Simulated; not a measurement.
# GeP, PBE: a self-consistent calculation at fixed positions

Program: an electronic-structure code (development build), plane waves with its own PAW datasets. The cell is a known structure type with other elements put in, then strained and with its atoms displaced. It was generated, and needn't be a real material.

## Input

Lengths are in Å, energies in eV and positions fractional. Keys for the starting density, mixing and convergence are left out.

```yaml
crystal:
  lattice:
    - [-0.057673, 2.776438, 2.733698]
    - [2.737029, -0.058227, 2.734252]
    - [2.741496, 2.781459, -0.062694]
  atoms:
    - { symbol: Ge, position: [0.031065, 0.980396, 0.956112] }
    - { symbol: P, position: [0.261696, 0.223434, 0.276959] }
kpoints:
  mp_grid: { grid: [6, 6, 6], shift: [0.0, 0.0, 0.5] }
magnetization:
  spin_polarized: false
scf:
  occupations: { method: fermi_dirac }
  lower_state_search: "off"
hamiltonian:
  pseudopotentials: { kind: paw }
  xc: pbe
basis:
  ecutwfc: 420
```

## Result

- Free energy: -5049.9786 eV per cell, -2524.9893 eV per atom (its zero depends on the PAW datasets)
- Energy extrapolated to zero smearing: -5049.9535 eV per cell
- Valence electrons: 19
- k-points at the start of the run: 108
- Spin: not polarised

Electrons near each atom are the smooth valence density's integral over a sphere (radii in Å: Ge 1.40, P 1.39). The spheres may overlap, only waves up to 11 Å⁻¹ are summed, and the values aren't ionic charges.

| Atom | Electrons |
|---|---|
| Ge 1 | 13.04 |
| P 2 | 4.64 |

Long-wave Fourier components of the smooth valence density, as its integral over the cell times exp(-iG·r), in electrons:

| h k l | d, Å | Re | Im |
|---|---|---|---|
| 0 0 1 | 3.238 | 9.27 | 0.69 |
| 1 0 0 | 3.230 | 9.68 | -4.00 |
| 0 1 0 | 3.230 | 10.3 | -0.79 |
| 1 1 1 | 3.142 | 9.83 | 3.96 |
| 1 0 1 | 2.807 | 7.79 | 1.12 |
| 0 1 1 | 2.767 | 7.02 | 3.59 |
| 1 1 0 | 2.764 | 7.73 | -0.80 |
| 0 1 -1 | 1.993 | 7.49 | -0.99 |
| 1 -1 0 | 1.990 | 7.21 | -2.35 |
| 1 0 -1 | 1.978 | 6.73 | -3.24 |
| 1 1 2 | 1.952 | 6.56 | 3.23 |
| 2 1 1 | 1.947 | 7.40 | 0.03 |
| 1 2 1 | 1.934 | 6.96 | 2.30 |
| 1 -1 1 | 1.704 | 6.33 | -0.17 |

This state isn't known to be the ground state.
